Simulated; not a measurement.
# Ir2Fe2, a composed functional: a self-consistent calculation at fixed positions

Program: an electronic-structure code (development build), plane waves with its own PAW datasets. The cell is a known structure type with other elements put in, then strained and with its atoms displaced. It was generated, and needn't be a real material.

## Input

Lengths are in Å, energies in eV and positions fractional. Keys for the starting density, mixing and convergence are left out.

```yaml
crystal:
  lattice:
    - [1.735171, 2.991429, 0.003133]
    - [-1.708782, 2.976193, 8.6e-05]
    - [0.00431, 0.002628, 4.939454]
  atoms:
    - { symbol: Ir, position: [0.972865, 0.97906, 0.013835], spin: 1.0 }
    - { symbol: Ir, position: [0.004235, 0.009872, 0.498888], spin: -1.0 }
    - { symbol: Fe, position: [0.306259, 0.371089, 0.255982], spin: 4.0 }
    - { symbol: Fe, position: [0.644682, 0.675147, 0.758169], spin: -4.0 }
kpoints:
  mp_grid: { grid: [6, 6, 4], shift: [0, 0, 0] }
magnetization:
  spin_polarized: true
scf:
  occupations: { method: fermi_dirac, width: 0.1262 }
hamiltonian:
  pseudopotentials: { kind: paw }
  xc:
    exchange: pbe
    correlation: pbe
    exx: { coeff: 0.132, omega: 0.113 }
basis:
  ecutwfc: 420
```

## Result

- Free energy: -32827.4421 eV per cell, -8206.8605 eV per atom (its zero depends on the PAW datasets)
- Energy extrapolated to zero smearing: -32827.4024 eV per cell
- Valence electrons: 66
- k-points at the start of the run: 76
- Spin: collinear
- Total spin moment of the cell: about 0.0 μB

Electrons near each atom are the smooth valence density's integral over a sphere (radii in Å: Ir 1.40, Fe 1.40). The spheres may overlap, only waves up to 11 Å⁻¹ are summed, and the values aren't ionic charges. The spin moments are the program's own, from other spheres that don't overlap.

| Atom | Electrons | Spin moment, μB |
|---|---|---|
| Ir 1 | 16.89 | 0.03 |
| Ir 2 | 16.84 | 0.03 |
| Fe 3 | 16.89 | 2.72 |
| Fe 4 | 16.57 | -2.82 |

Long-wave Fourier components of the smooth valence density, as its integral over the cell times exp(-iG·r), in electrons:

| h k l | d, Å | Re | Im |
|---|---|---|---|
| 0 0 1 | 4.939 | 0.14 | -1.31 |
| 1 0 0 | 2.994 | 8.79 | -0.30 |
| 1 1 0 | 2.984 | 9.48 | 2.01 |
| 0 1 0 | 2.971 | 6.65 | 2.60 |
| 1 0 1 | 2.563 | -18.0 | -1.12 |
| 1 0 -1 | 2.558 | 17.3 | 5.96 |
| 1 1 1 | 2.555 | 18.3 | 1.80 |
| 1 1 -1 | 2.553 | -19.1 | 2.99 |
| 0 1 -1 | 2.547 | 16.4 | 0.69 |
| 0 1 1 | 2.545 | -16.5 | 4.02 |
| 0 0 2 | 2.470 | -4.12 | 0.51 |
| 1 0 2 | 1.907 | 17.9 | 0.43 |
| 1 1 2 | 1.903 | 17.3 | -0.33 |
| 1 0 -2 | 1.903 | 17.7 | 3.43 |

This state isn't known to be the ground state.
